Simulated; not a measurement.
# Se8Sr4Ge2, PBEsol: a self-consistent calculation at fixed positions

Program: an electronic-structure code (development build), plane waves with its own PAW datasets. The cell is a slab in vacuum. It was generated, and needn't be a real material.

## Input

Lengths are in Å, energies in eV and positions fractional. Keys for the starting density, mixing and convergence are left out.

```yaml
crystal:
  lattice:
    - [10.274291, 0.0, 0.0]
    - [0.078874, 6.461751, 0.0]
    - [0.0, 0.0, 22.90042745]
  atoms:
    - { symbol: Se, position: [0.458814, 0.020327, 0.46448697] }
    - { symbol: Se, position: [0.565307, 0.271728, 0.62298689] }
    - { symbol: Se, position: [0.082185, 0.020958, 0.45886914] }
    - { symbol: Se, position: [0.95818, 0.259726, 0.61729004] }
    - { symbol: Sr, position: [0.780177, 0.172537, 0.51859602] }
    - { symbol: Sr, position: [0.268287, 0.624743, 0.40864353] }
    - { symbol: Se, position: [0.778559, 0.681032, 0.49296305] }
    - { symbol: Se, position: [0.289101, 0.449875, 0.52477513] }
    - { symbol: Ge, position: [0.738312, 0.738806, 0.38058291] }
    - { symbol: Ge, position: [0.24799, 0.129727, 0.50612535] }
    - { symbol: Se, position: [0.731574, 0.054357, 0.37701311] }
    - { symbol: Se, position: [0.295595, 0.897779, 0.6179385] }
    - { symbol: Sr, position: [0.040218, 0.746768, 0.57356371] }
    - { symbol: Sr, position: [0.536536, 0.676847, 0.57977623] }
kpoints:
  mp_grid: { grid: [2, 3, 1], shift: [0.0, 0.0, 0.0] }
magnetization:
  spin_polarized: false
scf:
  occupations: { method: fermi_dirac }
hamiltonian:
  pseudopotentials: { kind: paw }
  xc: pbesol
basis:
  ecutwfc: 420
efield:
  axis: 3
  dipole_correction: true
```

## Result

- Free energy: -65877.4326 eV per cell, -4705.5309 eV per atom (its zero depends on the PAW datasets)
- Energy extrapolated to zero smearing: -65877.3091 eV per cell
- Valence electrons: 196
- k-points at the start of the run: 4
- Spin: not polarised

Electrons near each atom are the smooth valence density's integral over a sphere (radii in Å: Se 1.40, Sr 1.40, Ge 1.40). The spheres may overlap, only waves up to 11 Å⁻¹ are summed, and the values aren't ionic charges.

| Atom | Electrons |
|---|---|
| Se 1 | 14.89 |
| Se 2 | 14.79 |
| Se 3 | 15.16 |
| Se 4 | 14.78 |
| Sr 5 | 7.99 |
| Sr 6 | 7.93 |
| Se 7 | 14.99 |
| Se 8 | 15.21 |
| Ge 9 | 13.09 |
| Ge 10 | 13.33 |
| Se 11 | 15.25 |
| Se 12 | 14.83 |
| Sr 13 | 7.97 |
| Sr 14 | 8.03 |

Long-wave Fourier components of the smooth valence density, as its integral over the cell times exp(-iG·r), in electrons:

| h k l | d, Å | Re | Im |
|---|---|---|---|
| 0 0 1 | 22.900 | -168 | 11.7 |
| 0 0 2 | 11.450 | 99.4 | -16.5 |
| 1 0 0 | 10.274 | -8.17 | -0.53 |
| 1 0 1 | 9.373 | 23.7 | 4.41 |
| 1 0 -1 | 9.373 | -12.2 | 6.91 |
| 1 0 2 | 7.647 | -24.8 | -15.7 |
| 1 0 -2 | 7.647 | 24.4 | -18.7 |
| 0 0 3 | 7.633 | -26.1 | 11.6 |
| 0 1 0 | 6.462 | 34.1 | -3.63 |
| 0 1 1 | 6.219 | -11.6 | -7.80 |
| 0 1 -1 | 6.219 | -45.3 | 12.2 |
| 1 0 3 | 6.127 | 11.3 | 25.7 |
| 1 0 -3 | 6.127 | -21.0 | 26.9 |
| 0 0 4 | 5.725 | -17.9 | 0.22 |

This state isn't known to be the ground state.
